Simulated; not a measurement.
# Nb2Cl4, PBE with spin-orbit coupling: a self-consistent calculation at fixed positions

Program: an electronic-structure code (development build), plane waves with its own PAW datasets. The cell is a known structure type with other elements put in, at an estimated volume. It was generated, and needn't be a real material.

## Input

Lengths are in Å, energies in eV and positions fractional. Keys for the starting density, mixing and convergence are left out.

```yaml
crystal:
  lattice:
    - [2.25839, -3.28843, -6.492352]
    - [0.0, 1.994621, -3.246176]
    - [5.298493, 1.644215, 3.246176]
  atoms:
    - { symbol: Nb, position: [0.0, 0.0, 0.0], spin: 1, spin_axis: [0.82432, 0.2558, 0.50503] }
    - { symbol: Nb, position: [0.5, 0.0, 0.0], spin: 1, spin_axis: [0.82432, 0.2558, 0.50503] }
    - { symbol: Cl, position: [0.125, 0.25, 0.75] }
    - { symbol: Cl, position: [0.625, 0.25, 0.75] }
    - { symbol: Cl, position: [0.375, 0.75, 0.25] }
    - { symbol: Cl, position: [0.875, 0.75, 0.25] }
kpoints:
  mp_grid: { grid: [3, 6, 3], shift: [0.5, 0.5, 0.0] }
magnetization:
  noncollinear: true
  spin_orbit: true
scf:
  occupations: { method: fermi_dirac }
hamiltonian:
  pseudopotentials: { kind: paw_fr }
  xc: pbe
basis:
  ecutwfc: 420
```

## Result

- Free energy: -13428.9960 eV per cell, -2238.1660 eV per atom (its zero depends on the PAW datasets)
- Energy extrapolated to zero smearing: -13428.9854 eV per cell
- Valence electrons: 54
- k-points at the start of the run: 54 (the crystal's symmetry wasn't imposed)
- Spin: spinor wavefunctions
- Total spin moment of the cell: about (0.0, 0.0, 0.0) μB

Electrons near each atom are the smooth valence density's integral over a sphere (radii in Å: Nb 1.40, Cl 1.28). The spheres may overlap, only waves up to 11 Å⁻¹ are summed, and the values aren't ionic charges. The spin moments are the program's own, under a smooth weight round each atom that overlaps its neighbours', so an atom can show some of a neighbour's spin and they needn't add up to the total.

| Atom | Electrons | Spin moment (x, y, z), μB |
|---|---|---|
| Nb 1 | 11.10 | -1.41, 0.62, 0.39 |
| Nb 2 | 11.10 | 1.41, -0.62, -0.39 |
| Cl 3 | 6.23 | -0.02, 0.01, 0.01 |
| Cl 4 | 6.23 | 0.02, -0.01, -0.01 |
| Cl 5 | 6.23 | 0.02, -0.01, -0.01 |
| Cl 6 | 6.23 | -0.02, 0.01, 0.01 |

Long-wave Fourier components of the smooth valence density, as its integral over the cell times exp(-iG·r), in electrons:

| h k l | d, Å | Re | Im |
|---|---|---|---|
| 0 0 1 | 6.040 | 21.4 | 0.00 |
| 2 0 0 | 3.246 | 14.7 | 0.00 |
| 0 1 0 | 3.246 | 14.7 | 0.00 |
| 2 1 -1 | 3.246 | 14.7 | 0.00 |
| 2 0 -1 | 3.100 | -0.48 | 0.00 |
| 0 1 -1 | 3.100 | -0.54 | 0.00 |
| 2 1 0 | 3.100 | -0.54 | 0.00 |
| 0 0 2 | 3.020 | -0.28 | 0.00 |
| 2 0 1 | 2.667 | 23.3 | 0.00 |
| 0 1 1 | 2.667 | 23.4 | 0.00 |
| 2 1 -2 | 2.667 | 23.4 | 0.00 |
| 0 1 -2 | 2.440 | 10.4 | 0.00 |
| 2 0 -2 | 2.440 | 10.5 | 0.00 |
| 2 1 1 | 2.440 | 10.4 | 0.00 |

This state isn't known to be the ground state.
